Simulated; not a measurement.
# Cs2Br2, HSE06 with spin-orbit coupling: a self-consistent calculation at fixed positions

Program: an electronic-structure code (development build), plane waves with its own PAW datasets. The cell is strained, with displaced atoms. It was generated, and needn't be a real material.

## Input

Lengths are in Å, energies in eV and positions fractional. Keys for the starting density, mixing and convergence are left out.

```yaml
crystal:
  lattice:
    - [4.206226, -1.3e-05, -4.208767]
    - [-0.000638, 4.207547, -0.000625]
    - [4.20902, -0.001263, 4.211561]
  atoms:
    - { symbol: Cs, position: [0.986625, 0.005546, 0.968011] }
    - { symbol: Cs, position: [0.510108, 0.96682, 0.490314] }
    - { symbol: Br, position: [0.978806, 0.493079, 0.409352] }
    - { symbol: Br, position: [0.509919, 0.546126, 0.035771] }
kpoints:
  mp_grid: { grid: [2, 3, 2], shift: [0, 0, 0] }
magnetization:
  noncollinear: true
  spin_orbit: true
scf:
  occupations: { method: fermi_dirac }
hamiltonian:
  pseudopotentials: { kind: paw_fr }
  xc: hse06
basis:
  ecutwfc: 420
```

## Result

The hybrid ran on the mesh above. Its free energy and density were then corrected to a 3×4×3 mesh, by adding the change that a PBE run showed between the two meshes.

- Free energy: -16923.6092 eV per cell, -4230.9023 eV per atom (its zero depends on the PAW datasets)
- Valence electrons: 32
- k-points at the start of the run: 8
- Spin: spinor wavefunctions, with every site's spin moment under 0.01 μB

Electrons near each atom are the smooth valence density's integral over a sphere (radii in Å: Cs 1.40, Br 1.40). The spheres may overlap, only waves up to 11 Å⁻¹ are summed, and the values aren't ionic charges.

| Atom | Electrons |
|---|---|
| Cs 1 | 6.71 |
| Cs 2 | 6.71 |
| Br 3 | 6.14 |
| Br 4 | 6.14 |

Long-wave Fourier components of the smooth valence density, as its integral over the cell times exp(-iG·r), in electrons:

| h k l | d, Å | Re | Im |
|---|---|---|---|
| 0 0 1 | 5.954 | 0.65 | -3.51 |
| 1 0 0 | 5.950 | -0.05 | 2.09 |
| 1 0 -1 | 4.210 | 1.03 | 0.02 |
| 1 0 1 | 4.208 | 1.68 | -0.31 |
| 0 1 0 | 4.207 | 0.71 | 1.98 |
| 0 1 -1 | 3.437 | -0.55 | -3.05 |
| 0 1 1 | 3.436 | -0.11 | 3.53 |
| 1 -1 0 | 3.435 | 0.03 | 1.98 |
| 1 1 0 | 3.435 | -0.14 | -2.27 |
| 0 0 2 | 2.977 | 9.43 | 2.88 |
| 1 1 -1 | 2.977 | 11.3 | -1.67 |
| 1 -1 -1 | 2.976 | 10.8 | -1.26 |
| 1 -1 1 | 2.976 | 10.8 | 2.08 |
| 2 0 0 | 2.975 | 11.4 | 0.52 |

This state isn't known to be the ground state.
